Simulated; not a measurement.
# LaTiS3, a composed functional: a self-consistent calculation at fixed positions

Program: an electronic-structure code (development build), plane waves with its own PAW datasets. The cell is a known structure type with other elements put in, then strained and with its atoms displaced. It was generated, and needn't be a real material.

## Input

Lengths are in Å, energies in eV and positions fractional. Keys for the starting density, mixing and convergence are left out.

```yaml
crystal:
  lattice:
    - [4.58676, -0.014323, -0.03061]
    - [-0.014323, 4.575858, -0.046796]
    - [-0.03061, -0.046796, 4.626021]
  atoms:
    - { symbol: La, position: [0.004987, 0.006035, 0.996264], spin: 0.0 }
    - { symbol: Ti, position: [0.490975, 0.493467, 0.511076], spin: 1.0 }
    - { symbol: S, position: [0.019168, 0.495086, 0.510633], spin: 0.0 }
    - { symbol: S, position: [0.507461, 0.001375, 0.501895], spin: 0.0 }
    - { symbol: S, position: [0.50788, 0.488814, 0.007555], spin: 0.0 }
kpoints:
  mp_grid: { grid: [4, 4, 4], shift: [0, 0, 0] }
magnetization:
  spin_polarized: true
scf:
  occupations: { method: fermi_dirac }
hamiltonian:
  pseudopotentials: { kind: paw }
  xc:
    exchange: pbe
    correlation: pbe
    exx: { coeff: 0.145, omega: 0.141 }
basis:
  ecutwfc: 420
```

## Result

- Free energy: -11466.9540 eV per cell, -2293.3908 eV per atom (its zero depends on the PAW datasets)
- Energy extrapolated to zero smearing: -11466.9117 eV per cell
- Valence electrons: 41
- k-points at the start of the run: 36
- Spin: collinear
- Total spin moment of the cell: about 0.4 μB

Electrons near each atom are the smooth valence density's integral over a sphere (radii in Å: La 1.40, Ti 1.40, S 1.32). The spheres may overlap, only waves up to 11 Å⁻¹ are summed, and the values aren't ionic charges. The spin moments are the program's own, from other spheres that don't overlap.

| Atom | Electrons | Spin moment, μB |
|---|---|---|
| La 1 | 8.02 | 0.05 |
| Ti 2 | 11.63 | 0.19 |
| S 3 | 5.59 | 0.00 |
| S 4 | 5.57 | 0.00 |
| S 5 | 5.55 | 0.01 |

Long-wave Fourier components of the smooth valence density, as its integral over the cell times exp(-iG·r), in electrons:

| h k l | d, Å | Re | Im |
|---|---|---|---|
| 0 0 1 | 4.625 | -7.01 | 0.96 |
| 1 0 0 | 4.586 | -7.05 | -0.86 |
| 0 1 0 | 4.575 | -7.01 | -1.13 |
| 0 1 -1 | 3.286 | 9.15 | 0.50 |
| 1 0 -1 | 3.279 | 9.11 | 0.82 |
| 1 -1 0 | 3.250 | 9.12 | 0.40 |
| 1 0 1 | 3.235 | 9.13 | 0.58 |
| 1 1 0 | 3.229 | 9.02 | 0.97 |
| 0 1 1 | 3.220 | 9.03 | -0.40 |
| 1 1 -1 | 2.678 | 3.13 | -1.44 |
| 1 -1 1 | 2.665 | 2.91 | -0.49 |
| 1 -1 -1 | 2.653 | 2.92 | -1.02 |
| 1 1 1 | 2.618 | 2.68 | -0.87 |
| 0 0 2 | 2.312 | 12.2 | -1.05 |

This state isn't known to be the ground state.
